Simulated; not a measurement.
# Mg2In4S8, r2SCAN: a self-consistent calculation at fixed positions

Program: an electronic-structure code (development build), plane waves with its own PAW datasets. The cell is a known structure type with other elements put in, at an estimated volume. It was generated, and needn't be a real material.

## Input

Lengths are in Å, energies in eV and positions fractional. Keys for the starting density, mixing and convergence are left out.

```yaml
crystal:
  lattice:
    - [0.0, 5.308192, 5.308192]
    - [5.308192, 0.0, 5.308192]
    - [5.308192, 5.308192, 0.0]
  atoms:
    - { symbol: Mg, position: [0.0, 0.0, 0.0] }
    - { symbol: Mg, position: [0.25, 0.25, 0.25] }
    - { symbol: In, position: [0.625, 0.625, 0.625] }
    - { symbol: In, position: [0.125, 0.625, 0.625] }
    - { symbol: In, position: [0.625, 0.625, 0.125] }
    - { symbol: In, position: [0.625, 0.125, 0.625] }
    - { symbol: S, position: [0.386, 0.386, 0.386] }
    - { symbol: S, position: [0.408, 0.864, 0.864] }
    - { symbol: S, position: [0.386, 0.386, 0.842] }
    - { symbol: S, position: [0.864, 0.408, 0.864] }
    - { symbol: S, position: [0.842, 0.386, 0.386] }
    - { symbol: S, position: [0.864, 0.864, 0.864] }
    - { symbol: S, position: [0.386, 0.842, 0.386] }
    - { symbol: S, position: [0.864, 0.864, 0.408] }
kpoints:
  mp_grid: { grid: [3, 3, 3], shift: [0.0, 0.0, 0.0] }
magnetization:
  spin_polarized: false
scf:
  occupations: { method: fermi_dirac }
  lower_state_search: "off"
hamiltonian:
  pseudopotentials: { kind: paw }
  xc: r2scan
basis:
  ecutwfc: 500
```

## Result

- Free energy: -33560.5249 eV per cell, -2397.1803 eV per atom (its zero depends on the PAW datasets)
- Energy extrapolated to zero smearing: -33560.5249 eV per cell
- Valence electrons: 120
- k-points at the start of the run: 4
- Spin: not polarised

Electrons near each atom are the smooth valence density's integral over a sphere (radii in Å: Mg 1.40, In 1.40, S 1.32). The spheres may overlap, only waves up to 11 Å⁻¹ are summed, and the values aren't ionic charges.

| Atom | Electrons |
|---|---|
| Mg 1 | 8.94 |
| Mg 2 | 8.94 |
| In 3 | 11.53 |
| In 4 | 11.53 |
| In 5 | 11.53 |
| In 6 | 11.53 |
| S 7 | 5.49 |
| S 8 | 5.49 |
| S 9 | 5.49 |
| S 10 | 5.49 |
| S 11 | 5.49 |
| S 12 | 5.49 |
| S 13 | 5.49 |
| S 14 | 5.49 |

Long-wave Fourier components of the smooth valence density, as its integral over the cell times exp(-iG·r), in electrons:

| h k l | d, Å | Re | Im |
|---|---|---|---|
| 0 0 1 | 6.129 | -9.69 | 9.69 |
| 0 1 0 | 6.129 | -9.69 | 9.69 |
| 1 0 0 | 6.129 | -9.69 | 9.69 |
| 1 1 1 | 6.129 | -9.69 | -9.69 |
| 0 1 -1 | 3.753 | 15.9 | 0.00 |
| 1 0 -1 | 3.753 | 15.9 | 0.00 |
| 1 1 2 | 3.753 | 15.9 | 0.00 |
| 1 2 1 | 3.753 | 15.9 | 0.00 |
| 1 -1 0 | 3.753 | 15.9 | 0.00 |
| 2 1 1 | 3.753 | 15.9 | 0.00 |
| 0 1 2 | 3.201 | 17.9 | 17.9 |
| 0 2 1 | 3.201 | 17.9 | 17.9 |
| 1 0 2 | 3.201 | 17.9 | 17.9 |
| 1 1 -1 | 3.201 | 17.9 | -17.9 |

This state isn't known to be the ground state.
